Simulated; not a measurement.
# Li4H4Rh, PBE: a self-consistent calculation at fixed positions

Program: an electronic-structure code (development build), plane waves with its own PAW datasets. The cell matches entry 4344313 of the Crystallography Open Database, at 0.972 times its volume per atom.

## Input

Lengths are in Å, energies in eV and positions fractional. Keys for the starting density, mixing and convergence are left out.

```yaml
crystal:
  lattice:
    - [0.0, 0.0, 4.074538]
    - [3.139366, -3.139366, 2.037269]
    - [3.139366, 3.139366, -2.037269]
  atoms:
    - { symbol: Li, position: [0.211, 0.184, 0.606] }
    - { symbol: Li, position: [0.395, 0.394, 0.184] }
    - { symbol: Li, position: [0.789, 0.816, 0.394] }
    - { symbol: Li, position: [0.605, 0.606, 0.816] }
    - { symbol: H, position: [0.292, 0.774, 0.358] }
    - { symbol: H, position: [0.066, 0.642, 0.774] }
    - { symbol: H, position: [0.708, 0.226, 0.642] }
    - { symbol: H, position: [0.934, 0.358, 0.226] }
    - { symbol: Rh, position: [0.0, 0.0, 0.0] }
kpoints:
  mp_grid: { grid: [5, 4, 4], shift: [0.5, 0.0, 0.0] }
magnetization:
  spin_polarized: false
scf:
  occupations: { method: fermi_dirac }
  lower_state_search: "off"
hamiltonian:
  pseudopotentials: { kind: paw }
  xc: pbe
basis:
  ecutwfc: 420
```

## Result

- Free energy: -7288.4979 eV per cell, -809.8331 eV per atom (its zero depends on the PAW datasets)
- Energy extrapolated to zero smearing: -7288.4732 eV per cell
- Valence electrons: 33
- k-points at the start of the run: 42
- Spin: not polarised

Electrons near each atom are the smooth valence density's integral over a sphere (radii in Å: Li 1.40, H 0.66, Rh 1.40). The spheres may overlap, only waves up to 11 Å⁻¹ are summed, and the values aren't ionic charges.

| Atom | Electrons |
|---|---|
| Li 1 | 2.90 |
| Li 2 | 2.90 |
| Li 3 | 2.90 |
| Li 4 | 2.90 |
| H 5 | 0.65 |
| H 6 | 0.65 |
| H 7 | 0.65 |
| H 8 | 0.65 |
| Rh 9 | 16.24 |

Long-wave Fourier components of the smooth valence density, as its integral over the cell times exp(-iG·r), in electrons:

| h k l | d, Å | Re | Im |
|---|---|---|---|
| 0 0 1 | 4.440 | 11.2 | 0.00 |
| 0 1 0 | 4.440 | 11.2 | 0.00 |
| 1 0 0 | 3.418 | 10.6 | 0.00 |
| 1 0 -1 | 3.418 | 10.6 | 0.00 |
| 1 1 -1 | 3.418 | 10.6 | 0.00 |
| 1 1 0 | 3.418 | 10.6 | 0.00 |
| 0 1 -1 | 3.139 | 8.46 | 0.00 |
| 0 1 1 | 3.139 | 8.46 | 0.00 |
| 1 0 1 | 2.312 | 6.46 | 0.00 |
| 1 0 -2 | 2.312 | 12.5 | 0.00 |
| 1 1 -2 | 2.312 | 6.46 | 0.00 |
| 1 -1 0 | 2.312 | 12.5 | 0.00 |
| 1 1 1 | 2.312 | 12.5 | 0.00 |
| 1 2 0 | 2.312 | 6.46 | 0.00 |

This state isn't known to be the ground state.
